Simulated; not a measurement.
# Se2Rh2, PBE with spin-orbit coupling: a self-consistent calculation at fixed positions

Program: an electronic-structure code (development build), plane waves with its own PAW datasets. The cell is strained, with displaced atoms. It was generated, and needn't be a real material.

## Input

Lengths are in Å, energies in eV and positions fractional. Keys for the starting density, mixing and convergence are left out.

```yaml
crystal:
  lattice:
    - [1.753095, 3.041277, -0.026195]
    - [-1.820551, 3.080223, -0.040935]
    - [0.022332, -0.058721, 5.352225]
  atoms:
    - { symbol: Se, position: [0.350448, 0.268896, 0.232114] }
    - { symbol: Se, position: [0.706543, 0.644798, 0.747592] }
    - { symbol: Rh, position: [0.98948, 0.996866, 0.971002], spin: 1, spin_axis: [0.00417, -0.01097, 0.99993] }
    - { symbol: Rh, position: [0.992074, 0.048874, 0.537615], spin: 1, spin_axis: [0.00417, -0.01097, 0.99993] }
kpoints:
  mp_grid: { grid: [6, 6, 4], shift: [0.0, 0.0, 0.5] }
magnetization:
  noncollinear: true
  spin_orbit: true
scf:
  occupations: { method: fermi_dirac }
hamiltonian:
  pseudopotentials: { kind: paw_fr }
  xc: pbe
basis:
  ecutwfc: 420
```

## Result

- Free energy: -23746.1697 eV per cell, -5936.5424 eV per atom (its zero depends on the PAW datasets)
- Energy extrapolated to zero smearing: -23746.1235 eV per cell
- Valence electrons: 66
- k-points at the start of the run: 144
- Spin: spinor wavefunctions, with every site's spin moment under 0.01 μB

Electrons near each atom are the smooth valence density's integral over a sphere (radii in Å: Se 1.40, Rh 1.40). The spheres may overlap, only waves up to 11 Å⁻¹ are summed, and the values aren't ionic charges.

| Atom | Electrons |
|---|---|
| Se 1 | 15.44 |
| Se 2 | 16.03 |
| Rh 3 | 17.02 |
| Rh 4 | 16.97 |

Long-wave Fourier components of the smooth valence density, as its integral over the cell times exp(-iG·r), in electrons:

| h k l | d, Å | Re | Im |
|---|---|---|---|
| 0 0 1 | 5.351 | 1.52 | 6.10 |
| 0 1 0 | 3.115 | 13.5 | -5.45 |
| 1 1 0 | 3.060 | 6.85 | -3.19 |
| 1 0 0 | 3.057 | 12.3 | 2.97 |
| 0 1 -1 | 2.713 | 17.8 | 2.85 |
| 1 1 -1 | 2.681 | -15.6 | -1.20 |
| 0 0 2 | 2.676 | -2.11 | -3.52 |
| 0 1 1 | 2.671 | -16.6 | 0.83 |
| 1 0 -1 | 2.659 | 17.3 | -8.09 |
| 1 0 1 | 2.650 | -18.3 | 6.30 |
| 1 1 1 | 2.631 | 14.8 | 9.31 |
| 0 1 -2 | 2.048 | 20.8 | -0.18 |
| 1 1 -2 | 2.036 | 22.7 | -0.77 |
| 1 0 -2 | 2.017 | 20.2 | -1.04 |

This state isn't known to be the ground state.
